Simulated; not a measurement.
# Yb2S6La2, PBE: a self-consistent calculation at fixed positions

Program: an electronic-structure code (development build), plane waves with its own PAW datasets. The cell matches entry 1532896 of the Crystallography Open Database, at 0.989 times its volume per atom.

## Input

Lengths are in Å, energies in eV and positions fractional. Keys for the starting density, mixing and convergence are left out.

```yaml
crystal:
  lattice:
    - [3.909494, 0.0, 0.0]
    - [1.954747, -6.292972, 0.0]
    - [0.0, 0.0, -9.479311]
  atoms:
    - { symbol: Yb, position: [0.0, 0.0, 0.0] }
    - { symbol: Yb, position: [0.0, 0.0, 0.5] }
    - { symbol: S, position: [0.3585, 0.283, 0.9389] }
    - { symbol: S, position: [0.6415, 0.717, 0.4389] }
    - { symbol: S, position: [0.6415, 0.717, 0.0611] }
    - { symbol: S, position: [0.3585, 0.283, 0.5611] }
    - { symbol: S, position: [0.0835, 0.833, 0.75] }
    - { symbol: S, position: [0.9165, 0.167, 0.25] }
    - { symbol: La, position: [0.74651, 0.50698, 0.75] }
    - { symbol: La, position: [0.25349, 0.49302, 0.25] }
kpoints:
  mp_grid: { grid: [5, 3, 2], shift: [0.0, 0.5, 0.0] }
magnetization:
  spin_polarized: false
scf:
  occupations: { method: fermi_dirac }
  lower_state_search: "off"
hamiltonian:
  pseudopotentials: { kind: paw }
  xc: pbe
basis:
  ecutwfc: 420
```

## Result

- Free energy: -45522.0497 eV per cell, -4552.2050 eV per atom (its zero depends on the PAW datasets)
- Energy extrapolated to zero smearing: -45521.8351 eV per cell
- Valence electrons: 106
- k-points at the start of the run: 16
- Spin: not polarised

Electrons near each atom are the smooth valence density's integral over a sphere (radii in Å: Yb 1.40, S 1.32, La 1.40). The spheres may overlap, only waves up to 11 Å⁻¹ are summed, and the values aren't ionic charges.

| Atom | Electrons |
|---|---|
| Yb 1 | 22.09 |
| Yb 2 | 22.09 |
| S 3 | 5.36 |
| S 4 | 5.36 |
| S 5 | 5.36 |
| S 6 | 5.36 |
| S 7 | 5.46 |
| S 8 | 5.46 |
| La 9 | 8.16 |
| La 10 | 8.16 |

Long-wave Fourier components of the smooth valence density, as its integral over the cell times exp(-iG·r), in electrons:

| h k l | d, Å | Re | Im |
|---|---|---|---|
| 0 1 0 | 6.293 | 27.2 | 0.00 |
| 0 1 1 | 5.243 | -1.97 | 0.00 |
| 0 1 -1 | 5.243 | 1.97 | 0.00 |
| 0 0 2 | 4.740 | 30.0 | 0.00 |
| 0 1 2 | 3.786 | 42.0 | 0.00 |
| 0 1 -2 | 3.786 | 42.0 | 0.00 |
| 1 0 0 | 3.733 | 33.4 | 0.00 |
| 1 1 0 | 3.733 | 33.4 | 0.00 |
| 1 0 1 | 3.474 | -2.66 | 0.00 |
| 1 0 -1 | 3.474 | 2.66 | 0.00 |
| 1 1 1 | 3.474 | 2.66 | 0.00 |
| 1 1 -1 | 3.474 | -2.66 | 0.00 |
| 0 2 0 | 3.147 | 28.8 | 0.00 |
| 0 2 1 | 2.986 | -5.49 | 0.00 |

This state isn't known to be the ground state.
